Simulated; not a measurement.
# La2Mn2P2F2, PBE: a self-consistent calculation at fixed positions

Program: an electronic-structure code (development build), plane waves with its own PAW datasets. The cell is a known structure type with other elements put in, at an estimated volume. It was generated, and needn't be a real material.

## Input

Lengths are in Å, energies in eV and positions fractional. Keys for the starting density, mixing and convergence are left out.

```yaml
crystal:
  lattice:
    - [4.048926, 0.0, 0.0]
    - [0.0, 4.048926, 0.0]
    - [0.0, 0.0, 8.994409]
  atoms:
    - { symbol: La, position: [0.5, 0.0, 0.16119] }
    - { symbol: La, position: [0.0, 0.5, 0.83881] }
    - { symbol: Mn, position: [0.0, 0.0, 0.5], spin: 4.5, spin_axis: [-0.91831, 0.17876, -0.35319] }
    - { symbol: Mn, position: [0.5, 0.5, 0.5], spin: 4.5, spin_axis: [0.08607, 0.14161, -0.98617] }
    - { symbol: P, position: [0.0, 0.5, 0.3411] }
    - { symbol: P, position: [0.5, 0.0, 0.6589] }
    - { symbol: F, position: [0.0, 0.0, 0.0] }
    - { symbol: F, position: [0.5, 0.5, 0.0] }
kpoints:
  mp_grid: { grid: [5, 5, 2], shift: [0.0, 0.0, 0.0] }
magnetization:
  noncollinear: true
  spin_orbit: false
scf:
  occupations: { method: fermi_dirac }
hamiltonian:
  pseudopotentials: { kind: paw }
  xc: pbe
basis:
  ecutwfc: 420
```

## Result

- Free energy: -23435.5283 eV per cell, -2929.4410 eV per atom (its zero depends on the PAW datasets)
- Energy extrapolated to zero smearing: -23435.4636 eV per cell
- Valence electrons: 76
- k-points at the start of the run: 12
- Spin: spinor wavefunctions
- Total spin moment of the cell: about (-1.7, 0.7, -2.8) μB

Electrons near each atom are the smooth valence density's integral over a sphere (radii in Å: La 1.40, Mn 1.40, P 1.39, F 0.96). The spheres may overlap, only waves up to 11 Å⁻¹ are summed, and the values aren't ionic charges. The spin moments are the program's own, under a smooth weight round each atom that overlaps its neighbours', so an atom can show some of a neighbour's spin and they needn't add up to the total.

| Atom | Electrons | Spin moment (x, y, z), μB |
|---|---|---|
| La 1 | 8.17 | 0.00, 0.00, 0.00 |
| La 2 | 8.17 | 0.00, 0.00, 0.00 |
| Mn 3 | 14.39 | -2.84, 0.38, 0.01 |
| Mn 4 | 14.39 | 1.25, 0.23, -2.56 |
| P 5 | 4.63 | -0.01, 0.00, -0.01 |
| P 6 | 4.63 | -0.01, 0.00, -0.01 |
| F 7 | 6.75 | -0.01, 0.00, 0.00 |
| F 8 | 6.75 | 0.01, 0.00, 0.00 |

Long-wave Fourier components of the smooth valence density, as its integral over the cell times exp(-iG·r), in electrons:

| h k l | d, Å | Re | Im |
|---|---|---|---|
| 0 0 1 | 8.994 | -9.84 | 0.00 |
| 0 0 2 | 4.497 | 28.8 | 0.00 |
| 0 1 1 | 3.692 | 0.00 | -4.76 |
| 0 1 -1 | 3.692 | 0.00 | 4.76 |
| 1 0 1 | 3.692 | 0.00 | 4.76 |
| 1 0 -1 | 3.692 | 0.00 | -4.76 |
| 0 1 2 | 3.009 | 0.00 | -10.4 |
| 0 1 -2 | 3.009 | 0.00 | 10.4 |
| 1 0 2 | 3.009 | 0.00 | 10.4 |
| 1 0 -2 | 3.009 | 0.00 | -10.4 |
| 0 0 3 | 2.998 | -14.2 | 0.00 |
| 1 1 0 | 2.863 | 20.2 | 0.00 |
| 1 -1 0 | 2.863 | 20.2 | 0.00 |
| 1 1 1 | 2.728 | -11.2 | 0.00 |

This state isn't known to be the ground state.
